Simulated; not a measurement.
# Sm4Se3O4, PBE: a self-consistent calculation at fixed positions

Program: an electronic-structure code (development build), plane waves with its own PAW datasets. The cell is strained, with displaced atoms. It was generated, and needn't be a real material.

## Input

Lengths are in Å, energies in eV and positions fractional. Keys for the starting density, mixing and convergence are left out.

```yaml
crystal:
  lattice:
    - [-8.360528, 0.004812, 0.015701]
    - [0.002257, -3.930901, 0.024046]
    - [-0.012939, 1.926889, 6.347602]
  atoms:
    - { symbol: Sm, position: [0.998685, 0.003672, 0.000564] }
    - { symbol: Sm, position: [0.496489, 0.027603, 0.04557] }
    - { symbol: Sm, position: [0.764381, 0.687984, 0.37537] }
    - { symbol: Sm, position: [0.236499, 0.679868, 0.372158] }
    - { symbol: Se, position: [0.645264, 0.345709, 0.715333] }
    - { symbol: Se, position: [0.343894, 0.373674, 0.708986] }
    - { symbol: Se, position: [0.008655, 0.29715, 0.610304] }
    - { symbol: O, position: [0.752554, 0.111619, 0.182945] }
    - { symbol: O, position: [0.237433, 0.078105, 0.197235] }
    - { symbol: O, position: [0.007856, 0.590803, 0.176973] }
    - { symbol: O, position: [0.503099, 0.607254, 0.219302] }
kpoints:
  mp_grid: { grid: [2, 5, 3], shift: [0.0, 0.5, 0.0] }
magnetization:
  spin_polarized: false
scf:
  occupations: { method: fermi_dirac }
  lower_state_search: "off"
hamiltonian:
  pseudopotentials: { kind: paw }
  xc: pbe
basis:
  ecutwfc: 420
```

## Result

- Free energy: -51656.2073 eV per cell, -4696.0188 eV per atom (its zero depends on the PAW datasets)
- Energy extrapolated to zero smearing: -51654.7544 eV per cell
- Valence electrons: 136
- k-points at the start of the run: 16
- Spin: not polarised

Electrons near each atom are the smooth valence density's integral over a sphere (radii in Å: Sm 1.40, Se 1.40, O 0.95). The spheres may overlap, only waves up to 11 Å⁻¹ are summed, and the values aren't ionic charges.

| Atom | Electrons |
|---|---|
| Sm 1 | 13.76 |
| Sm 2 | 13.82 |
| Sm 3 | 13.73 |
| Sm 4 | 13.82 |
| Se 5 | 15.02 |
| Se 6 | 15.01 |
| Se 7 | 15.04 |
| O 8 | 5.67 |
| O 9 | 5.69 |
| O 10 | 5.70 |
| O 11 | 5.67 |

Long-wave Fourier components of the smooth valence density, as its integral over the cell times exp(-iG·r), in electrons:

| h k l | d, Å | Re | Im |
|---|---|---|---|
| 1 0 0 | 8.361 | 0.54 | -1.79 |
| 0 0 1 | 6.359 | -2.76 | -6.91 |
| 1 0 1 | 5.071 | -6.02 | -3.77 |
| 1 0 -1 | 5.052 | -6.67 | 6.14 |
| 2 0 0 | 4.180 | 5.07 | -2.57 |
| 0 1 0 | 3.768 | -6.84 | -13.5 |
| 0 1 -1 | 3.743 | -6.34 | 12.4 |
| 2 0 1 | 3.499 | 25.7 | 11.9 |
| 2 0 -1 | 3.487 | 24.8 | -10.4 |
| 1 -1 0 | 3.436 | 3.96 | 0.00 |
| 1 1 0 | 3.436 | 5.60 | 3.33 |
| 1 -1 1 | 3.419 | -0.23 | 1.34 |
| 1 1 -1 | 3.413 | 6.23 | -2.47 |
| 0 0 2 | 3.180 | -15.3 | -20.1 |

This state isn't known to be the ground state.
